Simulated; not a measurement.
# BRh3Dy, PBE: a self-consistent calculation at fixed positions

Program: an electronic-structure code (development build), plane waves with its own PAW datasets. The cell is strained, with displaced atoms. It was generated, and needn't be a real material.

## Input

Lengths are in Å, energies in eV and positions fractional. Keys for the starting density, mixing and convergence are left out.

```yaml
crystal:
  lattice:
    - [4.188881, -0.018487, 0.004294]
    - [-0.018487, 4.230948, -0.03017]
    - [0.004294, -0.03017, 4.220752]
  atoms:
    - { symbol: B, position: [0.508303, 0.510609, 0.532559] }
    - { symbol: Rh, position: [0.986489, 0.542409, 0.560817] }
    - { symbol: Rh, position: [0.480661, 0.07346, 0.494137] }
    - { symbol: Rh, position: [0.505665, 0.482129, 0.973016] }
    - { symbol: Dy, position: [0.970572, 0.989468, 0.00014] }
kpoints:
  mp_grid: { grid: [4, 4, 4], shift: [0.5, 0.0, 0.0] }
magnetization:
  spin_polarized: false
scf:
  occupations: { method: fermi_dirac }
  lower_state_search: "off"
hamiltonian:
  pseudopotentials: { kind: paw }
  xc: pbe
basis:
  ecutwfc: 420
```

## Result

- Free energy: -29968.2001 eV per cell, -5993.6400 eV per atom (its zero depends on the PAW datasets)
- Energy extrapolated to zero smearing: -29967.7606 eV per cell
- Valence electrons: 74
- k-points at the start of the run: 32
- Spin: not polarised

Electrons near each atom are the smooth valence density's integral over a sphere (radii in Å: B 1.15, Rh 1.40, Dy 1.40). The spheres may overlap, only waves up to 11 Å⁻¹ are summed, and the values aren't ionic charges.

| Atom | Electrons |
|---|---|
| B 1 | 3.79 |
| Rh 2 | 16.52 |
| Rh 3 | 16.56 |
| Rh 4 | 16.60 |
| Dy 5 | 18.05 |

Long-wave Fourier components of the smooth valence density, as its integral over the cell times exp(-iG·r), in electrons:

| h k l | d, Å | Re | Im |
|---|---|---|---|
| 0 1 0 | 4.231 | -0.79 | -2.80 |
| 0 0 1 | 4.220 | 0.91 | 7.18 |
| 1 0 0 | 4.189 | -0.10 | 2.95 |
| 0 1 -1 | 3.009 | 4.53 | 8.13 |
| 1 -1 0 | 2.990 | 5.51 | -9.71 |
| 1 0 1 | 2.976 | 3.43 | 5.28 |
| 1 0 -1 | 2.970 | 4.35 | 0.82 |
| 0 1 1 | 2.967 | 2.38 | -4.52 |
| 1 1 0 | 2.964 | 3.61 | 9.27 |
| 1 -1 1 | 2.453 | 34.3 | 6.57 |
| 1 1 -1 | 2.435 | 34.6 | 0.20 |
| 1 -1 -1 | 2.426 | 31.6 | 8.67 |
| 1 1 1 | 2.416 | 33.2 | -2.17 |
| 0 2 0 | 2.115 | 27.3 | -6.73 |

This state isn't known to be the ground state.
